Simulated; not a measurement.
# Ru2B4HfPt, a composed functional +U: a self-consistent calculation at fixed positions

Program: an electronic-structure code (development build), plane waves with its own PAW datasets. The cell is a stack of two films. It was generated, and needn't be a real material.

## Input

Lengths are in Å, energies in eV and positions fractional. Keys for the starting density, mixing and convergence are left out.

```yaml
crystal:
  lattice:
    - [3.146464, 0.014038, 0.016221]
    - [0.014481, 3.230147, 0.021317]
    - [0.048895, 0.062284, 9.446483]
  atoms:
    - { symbol: Ru, position: [0.586428, 0.034237, 0.217797] }
    - { symbol: Ru, position: [0.095344, 0.97303, 0.483292] }
    - { symbol: B, position: [0.598794, 0.524251, 0.013492] }
    - { symbol: B, position: [0.151021, 0.601944, 0.332022] }
    - { symbol: B, position: [0.137534, 0.544678, 0.130873] }
    - { symbol: B, position: [0.680105, 0.521239, 0.392684] }
    - { symbol: Hf, position: [0.038477, 0.0707, 0.841529] }
    - { symbol: Pt, position: [0.547661, 0.493896, 0.666417] }
kpoints:
  mp_grid: { grid: [6, 6, 2], shift: [0.5, 0.5, 0.5] }
magnetization:
  spin_polarized: false
scf:
  occupations: { method: fermi_dirac }
  lower_state_search: "off"
hamiltonian:
  pseudopotentials: { kind: paw }
  xc:
    exchange: { pbe: { weight: 1.0, kappa: 1.043, mu: 0.1893 } }
    correlation: pbe
  hubbard:
    projectors: all-electron-ortho-atomic
    sites: [{ species: Ru, l: d, u_eff: 1.55 }]
basis:
  ecutwfc: 420
```

## Result

- Free energy: -40499.5759 eV per cell, -5062.4470 eV per atom (its zero depends on the PAW datasets)
- Energy extrapolated to zero smearing: -40499.4878 eV per cell
- Valence electrons: 88
- k-points at the start of the run: 36
- Spin: not polarised

Electrons near each atom are the smooth valence density's integral over a sphere (radii in Å: Ru 1.40, B 1.15, Hf 1.40, Pt 1.40). The spheres may overlap, only waves up to 11 Å⁻¹ are summed, and the values aren't ionic charges.

| Atom | Electrons |
|---|---|
| Ru 1 | 15.36 |
| Ru 2 | 15.53 |
| B 3 | 2.69 |
| B 4 | 3.69 |
| B 5 | 2.89 |
| B 6 | 3.28 |
| Hf 7 | 23.99 |
| Pt 8 | 17.13 |

Eigenvalues of the Hubbard occupation matrices (for one spin):

- Ru 1 4d: 0.60 0.62 0.74 0.75 0.86
- Ru 2 4d: 0.64 0.71 0.74 0.76 0.81

Long-wave Fourier components of the smooth valence density, as its integral over the cell times exp(-iG·r), in electrons:

| h k l | d, Å | Re | Im |
|---|---|---|---|
| 0 0 1 | 9.445 | -5.98 | 12.7 |
| 0 0 2 | 4.723 | -14.0 | 6.22 |
| 0 1 0 | 3.230 | 19.4 | -6.95 |
| 0 0 3 | 3.148 | -19.2 | 5.21 |
| 1 0 0 | 3.146 | 6.16 | -1.53 |
| 0 1 1 | 3.068 | 11.8 | -9.96 |
| 0 1 -1 | 3.044 | -0.29 | -2.34 |
| 1 0 1 | 2.994 | 8.27 | 13.7 |
| 1 0 -1 | 2.976 | 0.14 | -9.19 |
| 0 1 2 | 2.683 | 3.21 | 25.4 |
| 0 1 -2 | 2.650 | -5.75 | -13.2 |
| 1 0 2 | 2.631 | 18.1 | 18.6 |
| 1 0 -2 | 2.606 | 2.80 | -32.6 |
| 0 0 4 | 2.361 | -3.07 | 4.31 |

This state isn't known to be the ground state.
